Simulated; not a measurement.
# CeSn6, PBE: a self-consistent calculation at fixed positions

Program: an electronic-structure code (development build), plane waves with its own PAW datasets. The cell is a known structure type with other elements put in, at an estimated volume. It was generated, and needn't be a real material.

## Input

Lengths are in Å, energies in eV and positions fractional. Keys for the starting density, mixing and convergence are left out.

```yaml
crystal:
  lattice:
    - [5.73581382, 0.0, 0.0]
    - [0.0, 5.73581382, 0.0]
    - [0.0, 0.0, 5.73581382]
  atoms:
    - { symbol: Ce, position: [0.5, 0.5, 0.5] }
    - { symbol: Sn, position: [0.0, 0.0, 0.3019] }
    - { symbol: Sn, position: [0.0, 0.0, 0.6981] }
    - { symbol: Sn, position: [0.3019, 0.0, 0.0] }
    - { symbol: Sn, position: [0.6981, 0.0, 0.0] }
    - { symbol: Sn, position: [0.0, 0.3019, 0.0] }
    - { symbol: Sn, position: [0.0, 0.6981, 0.0] }
kpoints:
  mp_grid: { grid: [3, 3, 3], shift: [0.5, 0.5, 0.5] }
magnetization:
  spin_polarized: true
scf:
  occupations: { method: fermi_dirac }
hamiltonian:
  pseudopotentials: { kind: paw }
  xc: pbe
basis:
  ecutwfc: 420
```

## Result

- Free energy: -42696.9179 eV per cell, -6099.5597 eV per atom (its zero depends on the PAW datasets)
- Energy extrapolated to zero smearing: -42696.7077 eV per cell
- Valence electrons: 96
- k-points at the start of the run: 4
- Spin: collinear
- Total spin moment of the cell: about 1.5 μB

Electrons near each atom are the smooth valence density's integral over a sphere (radii in Å: Ce 1.40, Sn 1.40). The spheres may overlap, only waves up to 11 Å⁻¹ are summed, and the values aren't ionic charges. The spin moments are the program's own, from other spheres that don't overlap.

| Atom | Electrons | Spin moment, μB |
|---|---|---|
| Ce 1 | 9.24 | 1.40 |
| Sn 2 | 13.27 | 0.00 |
| Sn 3 | 13.27 | 0.00 |
| Sn 4 | 13.27 | 0.00 |
| Sn 5 | 13.27 | 0.00 |
| Sn 6 | 13.27 | 0.00 |
| Sn 7 | 13.27 | 0.00 |

Long-wave Fourier components of the smooth valence density, as its integral over the cell times exp(-iG·r), in electrons:

| h k l | d, Å | Re | Im |
|---|---|---|---|
| 0 0 1 | 5.736 | 30.7 | 0.00 |
| 0 1 0 | 5.736 | 30.7 | 0.00 |
| 1 0 0 | 5.736 | 30.7 | 0.00 |
| 0 1 1 | 4.056 | 14.0 | 0.00 |
| 0 1 -1 | 4.056 | 14.0 | 0.00 |
| 1 0 1 | 4.056 | 14.0 | 0.00 |
| 1 0 -1 | 4.056 | 14.0 | 0.00 |
| 1 1 0 | 4.056 | 14.0 | 0.00 |
| 1 -1 0 | 4.056 | 14.0 | 0.00 |
| 1 1 1 | 3.312 | -22.2 | 0.00 |
| 1 1 -1 | 3.312 | -22.2 | 0.00 |
| 1 -1 1 | 3.312 | -22.2 | 0.00 |
| 1 -1 -1 | 3.312 | -22.2 | 0.00 |
| 0 0 2 | 2.868 | 23.4 | 0.00 |

This state isn't known to be the ground state. An open f shell has many self-consistent states, and a run often ends in a higher one.
